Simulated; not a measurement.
# Mn2Se4, a composed functional: a self-consistent calculation at fixed positions

Program: an electronic-structure code (development build), plane waves with its own PAW datasets. The cell is a known structure type with other elements put in, at an estimated volume. It was generated, and needn't be a real material.

## Input

Lengths are in Å, energies in eV and positions fractional. Keys for the starting density, mixing and convergence are left out.

```yaml
crystal:
  lattice:
    - [5.080419, 0.0, 0.0]
    - [0.0, 6.262163, 0.0]
    - [0.0, 0.0, 3.785848]
  atoms:
    - { symbol: Mn, position: [0.0, 0.0, 0.0], spin: 4.5 }
    - { symbol: Mn, position: [0.5, 0.5, 0.5], spin: -4.5 }
    - { symbol: Se, position: [0.8165, 0.6151, 0.0] }
    - { symbol: Se, position: [0.1835, 0.3849, 0.0] }
    - { symbol: Se, position: [0.3165, 0.8849, 0.5] }
    - { symbol: Se, position: [0.6835, 0.1151, 0.5] }
kpoints:
  mp_grid: { grid: [2, 2, 3], shift: [0, 0, 0] }
magnetization:
  spin_polarized: true
scf:
  occupations: { method: fermi_dirac }
hamiltonian:
  pseudopotentials: { kind: paw }
  xc:
    exchange: pbe
    correlation: pbe
    exx: { coeff: 0.367, omega: 0.258 }
basis:
  ecutwfc: 420
```

## Result

The hybrid ran on the mesh above. Its free energy and density were then corrected to a 4×3×5 mesh, by adding the change that a PBE run showed between the two meshes.

- Free energy: -29684.7868 eV per cell, -4947.4645 eV per atom (its zero depends on the PAW datasets)
- Valence electrons: 94
- k-points at the start of the run: 8
- Spin: collinear
- Total spin moment of the cell: about 0.0 μB

Electrons near each atom are the smooth valence density's integral over a sphere (radii in Å: Mn 1.40, Se 1.40). The spheres may overlap, only waves up to 11 Å⁻¹ are summed, and the values aren't ionic charges. The spin moments are the program's own, from other spheres that don't overlap.

| Atom | Electrons | Spin moment, μB |
|---|---|---|
| Mn 1 | 14.14 | 4.38 |
| Mn 2 | 14.14 | -4.38 |
| Se 3 | 15.19 | -0.02 |
| Se 4 | 15.19 | -0.02 |
| Se 5 | 15.19 | 0.02 |
| Se 6 | 15.19 | 0.02 |

Long-wave Fourier components of the smooth valence density, as the integral over the cell of the density times exp(-iG·r), in electrons:

| h k l | d, Å | Re | Im |
|---|---|---|---|
| 1 1 0 | 3.945 | 8.42 | 0.00 |
| 1 -1 0 | 3.945 | 8.42 | 0.00 |
| 0 1 1 | 3.240 | -12.6 | 0.00 |
| 0 1 -1 | 3.240 | -12.6 | 0.00 |
| 0 2 0 | 3.131 | 26.7 | 0.00 |
| 1 0 1 | 3.036 | 38.5 | 0.00 |
| 1 0 -1 | 3.036 | 38.5 | 0.00 |
| 1 1 1 | 2.732 | -24.5 | 0.00 |
| 1 1 -1 | 2.732 | -24.5 | 0.00 |
| 1 -1 1 | 2.732 | 24.5 | 0.00 |
| 1 -1 -1 | 2.732 | 24.5 | 0.00 |
| 1 2 0 | 2.666 | 36.6 | 0.00 |
| 1 -2 0 | 2.666 | -36.6 | 0.00 |
| 2 0 0 | 2.540 | -7.68 | 0.00 |

This state isn't known to be the ground state. The atoms' spin moments are those before the correction to the finer mesh.
